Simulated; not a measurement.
# Cs2SbAgCl6, r2SCAN: a self-consistent calculation at fixed positions

Program: an electronic-structure code (development build), plane waves with its own PAW datasets. The cell is strained, with displaced atoms. It was generated, and needn't be a real material.

## Input

Lengths are in Å, energies in eV and positions fractional. Keys for the starting density, mixing and convergence are left out.

```yaml
crystal:
  lattice:
    - [0.008699, 5.53621, 5.145229]
    - [5.488215, 0.180843, 4.973085]
    - [5.601913, 5.477764, 0.067145]
  atoms:
    - { symbol: Cs, position: [0.178457, 0.2651, 0.295693] }
    - { symbol: Cs, position: [0.7111, 0.76871, 0.725345] }
    - { symbol: Sb, position: [0.994705, 0.039494, 0.970015] }
    - { symbol: Ag, position: [0.519185, 0.502281, 0.508328] }
    - { symbol: Cl, position: [0.741677, 0.203093, 0.261276] }
    - { symbol: Cl, position: [0.227772, 0.721806, 0.280601] }
    - { symbol: Cl, position: [0.201444, 0.819748, 0.733562] }
    - { symbol: Cl, position: [0.753878, 0.245096, 0.76002] }
    - { symbol: Cl, position: [0.234964, 0.227265, 0.755267] }
    - { symbol: Cl, position: [0.733331, 0.726225, 0.27195] }
kpoints:
  mp_grid: { grid: [3, 3, 3], shift: [0.0, 0.5, 0.0] }
magnetization:
  spin_polarized: false
scf:
  occupations: { method: fermi_dirac }
  lower_state_search: "off"
hamiltonian:
  pseudopotentials: { kind: paw }
  xc: r2scan
basis:
  ecutwfc: 500
```

## Result

- Free energy: -31989.2124 eV per cell, -3198.9212 eV per atom (its zero depends on the PAW datasets)
- Energy extrapolated to zero smearing: -31989.2124 eV per cell
- Valence electrons: 94
- k-points at the start of the run: 14
- Spin: not polarised

Electrons near each atom are the smooth valence density's integral over a sphere (radii in Å: Cs 1.40, Sb 1.40, Ag 1.40, Cl 1.28). The spheres may overlap, only waves up to 11 Å⁻¹ are summed, and the values aren't ionic charges.

| Atom | Electrons |
|---|---|
| Cs 1 | 6.69 |
| Cs 2 | 6.68 |
| Sb 3 | 13.14 |
| Ag 4 | 18.07 |
| Cl 5 | 6.24 |
| Cl 6 | 6.19 |
| Cl 7 | 6.26 |
| Cl 8 | 6.29 |
| Cl 9 | 6.40 |
| Cl 10 | 6.37 |

Long-wave Fourier components of the smooth valence density, as its integral over the cell times exp(-iG·r), in electrons:

| h k l | d, Å | Re | Im |
|---|---|---|---|
| 1 1 1 | 6.233 | 0.84 | 3.49 |
| 1 0 0 | 6.230 | -0.47 | 3.31 |
| 0 0 1 | 6.120 | -9.90 | 3.21 |
| 0 1 0 | 5.954 | -1.21 | -2.93 |
| 0 1 1 | 5.539 | 28.8 | 1.32 |
| 1 0 1 | 5.411 | 27.4 | -0.40 |
| 1 1 0 | 5.021 | 27.2 | -7.20 |
| 1 1 2 | 3.916 | 23.6 | -0.63 |
| 1 -1 0 | 3.827 | 24.3 | 3.11 |
| 2 1 1 | 3.768 | 22.4 | -0.48 |
| 1 0 -1 | 3.759 | 22.9 | -0.77 |
| 1 2 1 | 3.682 | 24.6 | -6.90 |
| 0 1 -1 | 3.599 | 22.0 | -8.70 |
| 0 1 2 | 3.326 | -3.92 | 2.19 |

This state isn't known to be the ground state.
